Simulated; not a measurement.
# GeCH4, PBEsol: a self-consistent calculation at fixed positions

Program: an electronic-structure code (development build), plane waves with its own PAW datasets. The system is an isolated atom, molecule or cluster in a periodic box.

## Input

Lengths are in Å, energies in eV and positions fractional. Keys for the starting density, mixing and convergence are left out.

```yaml
crystal:
  lattice:
    - [12.462554, 0.0, 0.0]
    - [0.0, 11.101545, 0.0]
    - [0.0, 0.0, 12.005164]
  atoms:
    - { symbol: Ge, position: [0.453175246, 0.505232089, 0.483064779] }
    - { symbol: C, position: [0.572068337, 0.511607648, 0.548827914] }
    - { symbol: H, position: [0.368574921, 0.413760863, 0.514848389] }
    - { symbol: H, position: [0.429109887, 0.586239137, 0.382617427] }
    - { symbol: H, position: [0.631425079, 0.576265986, 0.520816986] }
    - { symbol: H, position: [0.588701397, 0.454349157, 0.617382573] }
kpoints:
  mp_grid: { grid: [1, 1, 1], shift: [0.0, 0.0, 0.0] }
magnetization:
  spin_polarized: false
scf:
  occupations: { method: fermi_dirac }
  lower_state_search: "off"
hamiltonian:
  pseudopotentials: { kind: paw }
  xc: pbesol
basis:
  ecutwfc: 420
```

## Result

- Free energy: -4560.2894 eV per cell, -760.0482 eV per atom (its zero depends on the PAW datasets)
- Energy extrapolated to zero smearing: -4560.2894 eV per cell
- Valence electrons: 22
- k-points at the start of the run: 1
- Spin: not polarised

Electrons near each atom are the smooth valence density's integral over a sphere (radii in Å: Ge 1.40, C 1.06, H 0.66). The spheres may overlap, only waves up to 11 Å⁻¹ are summed, and the values aren't ionic charges.

| Atom | Electrons |
|---|---|
| Ge 1 | 13.81 |
| C 2 | 4.39 |
| H 3 | 0.68 |
| H 4 | 0.67 |
| H 5 | 0.86 |
| H 6 | 0.89 |

Long-wave Fourier components of the smooth valence density, as its integral over the cell times exp(-iG·r), in electrons:

| h k l | d, Å | Re | Im |
|---|---|---|---|
| 1 0 0 | 12.463 | -19.6 | -2.11 |
| 0 0 1 | 12.005 | -20.6 | -0.03 |
| 0 1 0 | 11.101 | -20.8 | 0.90 |
| 1 0 1 | 8.646 | 16.8 | 2.32 |
| 1 0 -1 | 8.646 | 19.9 | 1.95 |
| 1 1 0 | 8.290 | 18.3 | 1.13 |
| 1 -1 0 | 8.290 | 18.9 | 2.85 |
| 0 1 1 | 8.151 | 19.9 | -0.76 |
| 0 1 -1 | 8.151 | 19.1 | -0.78 |
| 1 1 1 | 6.821 | -16.0 | -1.64 |
| 1 1 -1 | 6.821 | -18.2 | -0.94 |
| 1 -1 1 | 6.821 | -16.0 | -2.75 |
| 1 -1 -1 | 6.821 | -19.6 | -2.81 |
| 2 0 0 | 6.231 | 13.5 | 4.02 |

This state isn't known to be the ground state.
